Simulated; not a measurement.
# Ge2Li2O6, r2SCAN with spin-orbit coupling: a self-consistent calculation at fixed positions

Program: an electronic-structure code (development build), plane waves with its own PAW datasets. The cell is a known structure type with other elements put in, then strained and with its atoms displaced. It was generated, and needn't be a real material.

## Input

Lengths are in Å, energies in eV and positions fractional. Keys for the starting density, mixing and convergence are left out.

```yaml
crystal:
  lattice:
    - [2.467262, 4.194131, 0.00069]
    - [-2.414169, 4.163477, 0.013298]
    - [-0.030119, -2.777913, 4.776994]
  atoms:
    - { symbol: Ge, position: [0.322526, 0.365452, 0.029425] }
    - { symbol: Ge, position: [0.60805, 0.687367, 0.961052] }
    - { symbol: Li, position: [0.137882, 0.117011, 0.415176] }
    - { symbol: Li, position: [0.862021, 0.880126, 0.606745] }
    - { symbol: O, position: [0.280225, 0.558447, 0.775964] }
    - { symbol: O, position: [0.93462, 0.318284, 0.777702] }
    - { symbol: O, position: [0.541271, 0.918603, 0.75804] }
    - { symbol: O, position: [0.721497, 0.4427, 0.22265] }
    - { symbol: O, position: [0.056034, 0.699299, 0.210303] }
    - { symbol: O, position: [0.449837, 0.086107, 0.24452] }
kpoints:
  mp_grid: { grid: [5, 5, 4], shift: [0.5, 0.5, 0.5] }
magnetization:
  noncollinear: true
  spin_orbit: true
scf:
  occupations: { method: fermi_dirac, width: 0.0134 }
hamiltonian:
  pseudopotentials: { kind: paw_fr }
  xc: r2scan
basis:
  ecutwfc: 500
```

## Result

- Free energy: -12420.3415 eV per cell, -1242.0341 eV per atom (its zero depends on the PAW datasets)
- Energy extrapolated to zero smearing: -12420.3371 eV per cell
- Valence electrons: 70
- k-points at the start of the run: 50
- Spin: spinor wavefunctions, with every site's spin moment under 0.01 μB

Electrons near each atom are the smooth valence density's integral over a sphere (radii in Å: Ge 1.40, Li 1.40, O 0.95). The spheres may overlap, only waves up to 11 Å⁻¹ are summed, and the values aren't ionic charges.

| Atom | Electrons |
|---|---|
| Ge 1 | 14.89 |
| Ge 2 | 14.91 |
| Li 3 | 3.27 |
| Li 4 | 3.22 |
| O 5 | 5.84 |
| O 6 | 5.70 |
| O 7 | 5.75 |
| O 8 | 5.64 |
| O 9 | 5.76 |
| O 10 | 5.69 |

Long-wave Fourier components of the smooth valence density, as its integral over the cell times exp(-iG·r), in electrons:

| h k l | d, Å | Re | Im |
|---|---|---|---|
| 0 0 1 | 4.782 | 23.2 | 1.05 |
| 1 0 0 | 4.061 | -12.7 | -2.96 |
| 0 1 0 | 4.030 | -12.7 | 2.05 |
| 1 1 -1 | 4.008 | -12.1 | 0.41 |
| 1 0 -1 | 3.653 | -11.4 | -1.59 |
| 1 1 0 | 3.616 | -11.4 | -0.48 |
| 0 1 -1 | 3.609 | -10.2 | 2.19 |
| 1 0 1 | 2.734 | -13.2 | -3.42 |
| 0 1 1 | 2.733 | -17.2 | 1.87 |
| 1 1 -2 | 2.717 | -13.1 | 0.16 |
| 1 -1 0 | 2.441 | 7.01 | 5.67 |
| 2 1 -1 | 2.433 | 9.10 | 4.50 |
| 1 2 -1 | 2.406 | 9.88 | -2.14 |
| 0 0 2 | 2.391 | -4.93 | 0.31 |

A later search on this cell and these settings reached a lower state, so the state above isn't the ground state.
